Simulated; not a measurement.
# LaMg2Au2, r2SCAN: a self-consistent calculation at fixed positions

Program: an electronic-structure code (development build), plane waves with its own PAW datasets. The cell is a known structure type with other elements put in, then strained and with its atoms displaced. It was generated, and needn't be a real material.

## Input

Lengths are in Å, energies in eV and positions fractional. Keys for the starting density, mixing and convergence are left out.

```yaml
crystal:
  lattice:
    - [-0.015542, 4.330079, -0.005711]
    - [4.330563, -0.015542, 0.004301]
    - [2.152463, 2.163971, -5.083059]
  atoms:
    - { symbol: La, position: [0.015067, 0.999053, 0.990456] }
    - { symbol: Mg, position: [0.401552, 0.386252, 0.209493] }
    - { symbol: Mg, position: [0.608292, 0.597203, 0.766325] }
    - { symbol: Au, position: [0.769335, 0.223696, 0.49142] }
    - { symbol: Au, position: [0.26897, 0.758193, 0.497077] }
kpoints:
  mp_grid: { grid: [5, 5, 4], shift: [0.5, 0.5, 0.5] }
magnetization:
  spin_polarized: false
scf:
  occupations: { method: methfessel_paxton, width: 0.0276 }
  lower_state_search: "off"
hamiltonian:
  pseudopotentials: { kind: paw }
  xc: r2scan
basis:
  ecutwfc: 500
```

## Result

- Free energy: -36445.2900 eV per cell, -7289.0580 eV per atom (its zero depends on the PAW datasets)
- Energy extrapolated to zero smearing: -36445.2900 eV per cell
- Valence electrons: 69
- k-points at the start of the run: 50
- Spin: not polarised

Electrons near each atom are the smooth valence density's integral over a sphere (radii in Å: La 1.40, Mg 1.40, Au 1.40). The spheres may overlap, only waves up to 11 Å⁻¹ are summed, and the values aren't ionic charges.

| Atom | Electrons |
|---|---|
| La 1 | 8.24 |
| Mg 2 | 9.49 |
| Mg 3 | 9.56 |
| Au 4 | 18.07 |
| Au 5 | 18.07 |

Long-wave Fourier components of the smooth valence density, as its integral over the cell times exp(-iG·r), in electrons:

| h k l | d, Å | Re | Im |
|---|---|---|---|
| 0 0 1 | 5.082 | -21.3 | -0.46 |
| 1 0 1 | 3.987 | -5.40 | -0.78 |
| 0 1 0 | 3.987 | -3.61 | -0.45 |
| 0 1 1 | 3.981 | -9.54 | -1.48 |
| 1 0 0 | 3.980 | -6.85 | -0.17 |
| 1 -1 0 | 3.073 | -5.14 | 2.63 |
| 1 1 1 | 3.051 | -5.44 | 1.94 |
| 1 0 2 | 2.672 | 9.60 | 0.98 |
| 0 1 -1 | 2.671 | 7.57 | -0.36 |
| 0 1 2 | 2.666 | 13.0 | 2.20 |
| 1 0 -1 | 2.665 | 8.81 | -1.07 |
| 1 -1 1 | 2.634 | 25.5 | -3.03 |
| 1 -1 -1 | 2.626 | 25.4 | -5.21 |
| 1 1 2 | 2.616 | 24.5 | 0.50 |

This state isn't known to be the ground state.
